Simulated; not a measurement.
# Se2CrKPBO4, PBE +U: a self-consistent calculation at fixed positions

Program: an electronic-structure code (development build), plane waves with its own PAW datasets. The cell is a stack of two films. It was generated, and needn't be a real material.

## Input

Lengths are in Å, energies in eV and positions fractional. Keys for the starting density, mixing and convergence are left out.

```yaml
crystal:
  lattice:
    - [4.011637, -8.0e-06, 1.7e-05]
    - [-2.005825, 3.579161, 3.2e-05]
    - [4.5e-05, 0.000117, 10.433147]
  atoms:
    - { symbol: Se, position: [0.71402, 0.149568, 0.497769] }
    - { symbol: Se, position: [0.039799, 0.8133, 0.282077] }
    - { symbol: Cr, position: [0.373434, 0.48632, 0.388887] }
    - { symbol: K, position: [0.709545, 0.152142, 0.095142] }
    - { symbol: P, position: [0.388564, 0.483397, 0.770154] }
    - { symbol: B, position: [0.075343, 0.834321, 0.670823] }
    - { symbol: O, position: [0.517492, 0.448288, 0.927361] }
    - { symbol: O, position: [0.701502, 0.586016, 0.659484] }
    - { symbol: O, position: [0.080226, 0.145733, 0.715512] }
    - { symbol: O, position: [0.260237, 0.74823, 0.767043] }
kpoints:
  mp_grid: { grid: [5, 5, 2], shift: [0.0, 0.5, 0.5] }
magnetization:
  spin_polarized: true
scf:
  occupations: { method: fermi_dirac }
hamiltonian:
  pseudopotentials: { kind: paw }
  xc: pbe
  hubbard:
    projectors: all-electron-ortho-atomic
    sites: [{ species: Cr, l: d, u_eff: 3.56 }]
basis:
  ecutwfc: 420
```

## Result

- Free energy: -19033.9011 eV per cell, -1903.3901 eV per atom (its zero depends on the PAW datasets)
- Energy extrapolated to zero smearing: -19033.8904 eV per cell
- Valence electrons: 87
- k-points at the start of the run: 25
- Spin: collinear
- Total spin moment of the cell: about 3.0 μB

Electrons near each atom are the smooth valence density's integral over a sphere (radii in Å: Se 1.40, Cr 1.40, K 1.40, P 1.39, B 1.15, O 0.95). The spheres may overlap, only waves up to 11 Å⁻¹ are summed, and the values aren't ionic charges. The spin moments are the program's own, from other spheres that don't overlap.

| Atom | Electrons | Spin moment, μB |
|---|---|---|
| Se 1 | 15.05 | -0.31 |
| Se 2 | 15.12 | -0.26 |
| Cr 3 | 13.15 | 3.41 |
| K 4 | 7.91 | -0.01 |
| P 5 | 9.85 | 0.00 |
| B 6 | 5.48 | 0.01 |
| O 7 | 5.62 | 0.00 |
| O 8 | 6.10 | -0.01 |
| O 9 | 6.25 | -0.01 |
| O 10 | 6.24 | 0.00 |

Eigenvalues of the Hubbard occupation matrices (spin up; spin down):

- Cr 3 3d: 0.64 0.70 0.98 0.99 0.99; 0.04 0.04 0.04 0.17 0.19

Long-wave Fourier components of the smooth valence density, as its integral over the cell times exp(-iG·r), in electrons:

| h k l | d, Å | Re | Im |
|---|---|---|---|
| 0 0 1 | 10.433 | -21.0 | -2.80 |
| 0 0 2 | 5.217 | -7.69 | 8.47 |
| 0 1 0 | 3.579 | -2.42 | -1.20 |
| 1 -1 0 | 3.500 | 2.65 | -1.75 |
| 1 0 0 | 3.500 | -2.42 | 2.91 |
| 0 0 3 | 3.478 | 6.56 | -9.96 |
| 0 1 1 | 3.385 | 3.48 | -1.69 |
| 0 1 -1 | 3.385 | -4.71 | 6.12 |
| 1 0 1 | 3.318 | -0.15 | -8.36 |
| 1 -1 -1 | 3.318 | 5.47 | -7.91 |
| 1 -1 1 | 3.318 | -3.49 | -2.82 |
| 1 0 -1 | 3.318 | -1.00 | 2.99 |
| 0 1 2 | 2.951 | -5.33 | -34.7 |
| 0 1 -2 | 2.951 | 4.76 | -11.0 |

This state isn't known to be the ground state.
